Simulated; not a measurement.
# LaF4, a composed functional: a self-consistent calculation at fixed positions

Program: an electronic-structure code (development build), plane waves with its own PAW datasets. The system is an isolated atom, molecule or cluster in a periodic box.

## Input

Lengths are in Å, energies in eV and positions fractional. Keys for the starting density, mixing and convergence are left out.

```yaml
crystal:
  lattice:
    - [12.416094, 0.0, 0.0]
    - [0.0, 12.416094, 0.0]
    - [0.0, 0.0, 12.416094]
  atoms:
    - { symbol: La, position: [0.5, 0.5, 0.5] }
    - { symbol: F, position: [0.617078072, 0.617078072, 0.617078072] }
    - { symbol: F, position: [0.617078072, 0.382921928, 0.382921928] }
    - { symbol: F, position: [0.382921928, 0.617078072, 0.382921928] }
    - { symbol: F, position: [0.382921928, 0.382921928, 0.617078072] }
kpoints:
  mp_grid: { grid: [1, 1, 1], shift: [0, 0, 0] }
magnetization:
  spin_polarized: false
scf:
  occupations: { method: gaussian, width: 0.0647 }
hamiltonian:
  pseudopotentials: { kind: paw }
  xc:
    exchange: pbe
    correlation: pbe
    exx: { coeff: 0.126, omega: 0.284 }
basis:
  ecutwfc: 420
```

## Result

- Free energy: -9485.0211 eV per cell, -1897.0042 eV per atom (its zero depends on the PAW datasets)
- Valence electrons: 39
- Spin: not polarised

Electrons near each atom are the smooth valence density's integral over a sphere (radii in Å: La 1.40, F 0.96). The spheres may overlap, only waves up to 11 Å⁻¹ are summed, and the values aren't ionic charges.

| Atom | Electrons |
|---|---|
| La 1 | 7.90 |
| F 2 | 6.55 |
| F 3 | 6.55 |
| F 4 | 6.55 |
| F 5 | 6.55 |

Long-wave Fourier components of the smooth valence density, as its integral over the cell times exp(-iG·r), in electrons:

| h k l | d, Å | Re | Im |
|---|---|---|---|
| 0 0 1 | 12.416 | -30.4 | 0.00 |
| 0 1 0 | 12.416 | -30.4 | 0.00 |
| 1 0 0 | 12.416 | -30.4 | 0.00 |
| 0 1 1 | 8.780 | 24.1 | 0.00 |
| 0 1 -1 | 8.780 | 24.1 | 0.00 |
| 1 0 1 | 8.780 | 24.1 | 0.00 |
| 1 0 -1 | 8.780 | 24.1 | 0.00 |
| 1 1 0 | 8.780 | 24.1 | 0.00 |
| 1 -1 0 | 8.780 | 24.1 | 0.00 |
| 1 1 1 | 7.168 | -19.4 | -8.48 |
| 1 1 -1 | 7.168 | -19.4 | 8.48 |
| 1 -1 1 | 7.168 | -19.4 | 8.48 |
| 1 -1 -1 | 7.168 | -19.4 | -8.48 |
| 0 0 2 | 6.208 | 10.4 | 0.00 |

This state isn't known to be the ground state.
